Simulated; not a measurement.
# Fe4Sb4S4, revPBE: a self-consistent calculation at fixed positions

Program: an electronic-structure code (development build), plane waves with its own PAW datasets. The cell is strained, with displaced atoms. It was generated, and needn't be a real material.

## Input

Lengths are in Å, energies in eV and positions fractional. Keys for the starting density, mixing and convergence are left out.

```yaml
crystal:
  lattice:
    - [6.045609, -0.039288, 0.078904]
    - [-0.038701, 5.883053, 0.013039]
    - [2.350529, -0.002538, 5.636601]
  atoms:
    - { symbol: Fe, position: [0.738665, 0.989939, 0.266405] }
    - { symbol: Fe, position: [0.325181, 0.509763, 0.200501] }
    - { symbol: Fe, position: [0.296269, 0.974434, 0.712843] }
    - { symbol: Fe, position: [0.689189, 0.465414, 0.781269] }
    - { symbol: Sb, position: [0.142591, 0.142364, 0.138417] }
    - { symbol: Sb, position: [0.871063, 0.643732, 0.392527] }
    - { symbol: Sb, position: [0.860722, 0.875405, 0.858797] }
    - { symbol: Sb, position: [0.176436, 0.372757, 0.634116] }
    - { symbol: S, position: [0.613088, 0.127483, 0.691663] }
    - { symbol: S, position: [0.363095, 0.645026, 0.833419] }
    - { symbol: S, position: [0.33784, 0.864916, 0.34226] }
    - { symbol: S, position: [0.635732, 0.355192, 0.195311] }
kpoints:
  mp_grid: { grid: [3, 3, 3], shift: [0.5, 0.5, 0.5] }
magnetization:
  spin_polarized: false
scf:
  occupations: { method: gaussian, width: 0.2023 }
  lower_state_search: "off"
hamiltonian:
  pseudopotentials: { kind: paw }
  xc: revpbe
basis:
  ecutwfc: 420
```

## Result

- Free energy: -47518.1381 eV per cell, -3959.8448 eV per atom (its zero depends on the PAW datasets)
- Energy extrapolated to zero smearing: -47518.1222 eV per cell
- Valence electrons: 148
- k-points at the start of the run: 14
- Spin: not polarised

Electrons near each atom are the smooth valence density's integral over a sphere (radii in Å: Fe 1.40, Sb 1.40, S 1.32). The spheres may overlap, only waves up to 11 Å⁻¹ are summed, and the values aren't ionic charges.

| Atom | Electrons |
|---|---|
| Fe 1 | 16.24 |
| Fe 2 | 16.43 |
| Fe 3 | 16.60 |
| Fe 4 | 16.29 |
| Sb 5 | 13.26 |
| Sb 6 | 13.25 |
| Sb 7 | 13.26 |
| Sb 8 | 13.18 |
| S 9 | 5.66 |
| S 10 | 5.65 |
| S 11 | 5.48 |
| S 12 | 5.51 |

Long-wave Fourier components of the smooth valence density, as its integral over the cell times exp(-iG·r), in electrons:

| h k l | d, Å | Re | Im |
|---|---|---|---|
| 0 1 0 | 5.883 | 1.02 | 1.08 |
| 0 0 1 | 5.605 | 0.00 | 1.80 |
| 1 0 0 | 5.549 | 0.84 | -2.05 |
| 1 0 1 | 5.078 | -0.50 | -2.88 |
| 0 1 1 | 4.068 | 5.11 | -3.71 |
| 1 -1 0 | 4.065 | 19.6 | -0.14 |
| 0 1 -1 | 4.049 | 3.89 | -2.41 |
| 1 1 0 | 4.009 | -5.41 | 5.14 |
| 1 -1 1 | 3.860 | 42.8 | -1.21 |
| 1 1 1 | 3.828 | 42.0 | 0.46 |
| 1 0 -1 | 3.337 | -3.40 | 3.91 |
| 1 0 2 | 3.033 | -23.9 | 2.88 |
| 2 0 1 | 3.006 | 7.68 | -4.07 |
| 0 2 0 | 2.941 | 37.9 | 8.88 |

This state isn't known to be the ground state.
